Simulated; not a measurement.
# Sb4SeB, PBE with spin-orbit coupling: a self-consistent calculation at fixed positions

Program: an electronic-structure code (development build), plane waves with its own PAW datasets. The cell is a known structure type with other elements put in, then strained and with its atoms displaced. It was generated, and needn't be a real material.

## Input

Lengths are in Å, energies in eV and positions fractional. Keys for the starting density, mixing and convergence are left out.

```yaml
crystal:
  lattice:
    - [-0.049998, 6.120002, -0.279294]
    - [5.982688, -0.049998, -0.106652]
    - [3.04771, 3.248076, -4.785565]
  atoms:
    - { symbol: Sb, position: [0.396846, 0.302234, 0.735794] }
    - { symbol: Sb, position: [0.708537, 0.13573, 0.278978] }
    - { symbol: Sb, position: [0.850147, 0.973961, 0.742811] }
    - { symbol: Sb, position: [0.031323, 0.608187, 0.270992] }
    - { symbol: Se, position: [0.999799, 0.979257, 0.02364] }
    - { symbol: B, position: [0.777106, 0.262269, 0.477988] }
kpoints:
  mp_grid: { grid: [4, 4, 4], shift: [0.0, 0.5, 0.5] }
magnetization:
  noncollinear: true
  spin_orbit: true
scf:
  occupations: { method: fermi_dirac, width: 0.0712 }
hamiltonian:
  pseudopotentials: { kind: paw_fr }
  xc: pbe
basis:
  ecutwfc: 420
```

## Result

- Free energy: -31560.8331 eV per cell, -5260.1389 eV per atom (its zero depends on the PAW datasets)
- Energy extrapolated to zero smearing: -31560.7969 eV per cell
- Valence electrons: 79
- k-points at the start of the run: 32
- Spin: spinor wavefunctions, with every site's spin moment under 0.01 μB

Electrons near each atom are the smooth valence density's integral over a sphere (radii in Å: Sb 1.40, Se 1.40, B 1.15). The spheres may overlap, only waves up to 11 Å⁻¹ are summed, and the values aren't ionic charges.

| Atom | Electrons |
|---|---|
| Sb 1 | 13.49 |
| Sb 2 | 13.47 |
| Sb 3 | 13.30 |
| Sb 4 | 13.80 |
| Se 5 | 16.17 |
| B 6 | 3.70 |

Long-wave Fourier components of the smooth valence density, as its integral over the cell times exp(-iG·r), in electrons:

| h k l | d, Å | Re | Im |
|---|---|---|---|
| 1 0 1 | 5.307 | 19.8 | -17.3 |
| 0 1 1 | 5.092 | 21.1 | 13.1 |
| 0 1 0 | 4.923 | 19.6 | -11.3 |
| 1 0 0 | 4.872 | 19.9 | 13.8 |
| 0 0 1 | 4.576 | 5.71 | -2.06 |
| 1 -1 0 | 4.311 | 7.93 | -0.16 |
| 1 1 1 | 4.230 | 7.73 | -1.76 |
| 1 1 2 | 3.256 | 10.2 | -33.1 |
| 1 -1 1 | 3.200 | 12.6 | 27.9 |
| 1 -1 -1 | 3.079 | 15.7 | -30.1 |
| 2 0 1 | 3.050 | -12.4 | -2.74 |
| 0 2 1 | 2.990 | -12.9 | 4.03 |
| 1 1 0 | 2.975 | 12.7 | 31.4 |
| 1 0 2 | 2.835 | 2.77 | -7.33 |

This state isn't known to be the ground state.
